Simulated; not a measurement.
# B4Ru6Yb2, PBE: a self-consistent calculation at fixed positions

Program: an electronic-structure code (development build), plane waves with its own PAW datasets. The cell is a known structure type with other elements put in, at an estimated volume. It was generated, and needn't be a real material.

## Input

Lengths are in Å, energies in eV and positions fractional. Keys for the starting density, mixing and convergence are left out.

```yaml
crystal:
  lattice:
    - [2.7452959, 4.75499068, 0.0]
    - [-5.4905918, 9.50998137, 0.0]
    - [0.0, 0.0, 3.03001873]
  atoms:
    - { symbol: B, position: [0.3333, 0.1667, 0.0] }
    - { symbol: B, position: [0.3333, 0.6667, 0.0] }
    - { symbol: B, position: [0.6666, 0.33335, 0.0] }
    - { symbol: B, position: [0.6666, 0.83335, 0.0] }
    - { symbol: Ru, position: [0.5, 0.25, 0.5] }
    - { symbol: Ru, position: [0.5, 0.75, 0.5] }
    - { symbol: Ru, position: [0.5, 0.0, 0.5] }
    - { symbol: Ru, position: [0.5, 0.5, 0.5] }
    - { symbol: Ru, position: [0.0, 0.25, 0.5] }
    - { symbol: Ru, position: [0.0, 0.75, 0.5] }
    - { symbol: Yb, position: [0.0, 0.0, 0.0] }
    - { symbol: Yb, position: [0.0, 0.5, 0.0] }
kpoints:
  mp_grid: { grid: [4, 2, 6], shift: [0.0, 0.0, 0.0] }
magnetization:
  spin_polarized: true
scf:
  occupations: { method: fermi_dirac }
hamiltonian:
  pseudopotentials: { kind: paw }
  xc: pbe
basis:
  ecutwfc: 420
```

## Result

- Free energy: -63490.2811 eV per cell, -5290.8568 eV per atom (its zero depends on the PAW datasets)
- Energy extrapolated to zero smearing: -63490.0325 eV per cell
- Valence electrons: 156
- k-points at the start of the run: 24
- Spin: collinear, with every site's spin moment under 0.01 μB

Electrons near each atom are the smooth valence density's integral over a sphere (radii in Å: B 1.15, Ru 1.40, Yb 1.40). The spheres may overlap, only waves up to 11 Å⁻¹ are summed, and the values aren't ionic charges.

| Atom | Electrons |
|---|---|
| B 1 | 3.15 |
| B 2 | 3.15 |
| B 3 | 3.15 |
| B 4 | 3.15 |
| Ru 5 | 15.49 |
| Ru 6 | 15.49 |
| Ru 7 | 15.49 |
| Ru 8 | 15.49 |
| Ru 9 | 15.49 |
| Ru 10 | 15.49 |
| Yb 11 | 22.12 |
| Yb 12 | 22.12 |

Long-wave Fourier components of the smooth valence density, as its integral over the cell times exp(-iG·r), in electrons:

| h k l | d, Å | Re | Im |
|---|---|---|---|
| 0 2 0 | 4.755 | 10.1 | 0.00 |
| 1 0 0 | 4.755 | 10.1 | 0.00 |
| 1 2 0 | 4.755 | 10.1 | 0.00 |
| 0 0 1 | 3.030 | -19.7 | 0.00 |
| 1 -2 0 | 2.745 | 17.7 | 0.00 |
| 1 4 0 | 2.745 | 17.7 | 0.00 |
| 2 2 0 | 2.745 | 17.7 | 0.00 |
| 0 2 1 | 2.555 | 43.7 | 0.00 |
| 0 2 -1 | 2.555 | 43.7 | 0.00 |
| 1 0 1 | 2.555 | 43.7 | 0.00 |
| 1 0 -1 | 2.555 | 43.7 | 0.00 |
| 1 2 1 | 2.555 | 43.7 | 0.00 |
| 1 2 -1 | 2.555 | 43.7 | 0.00 |
| 0 4 0 | 2.377 | 70.7 | 0.00 |

This state isn't known to be the ground state.
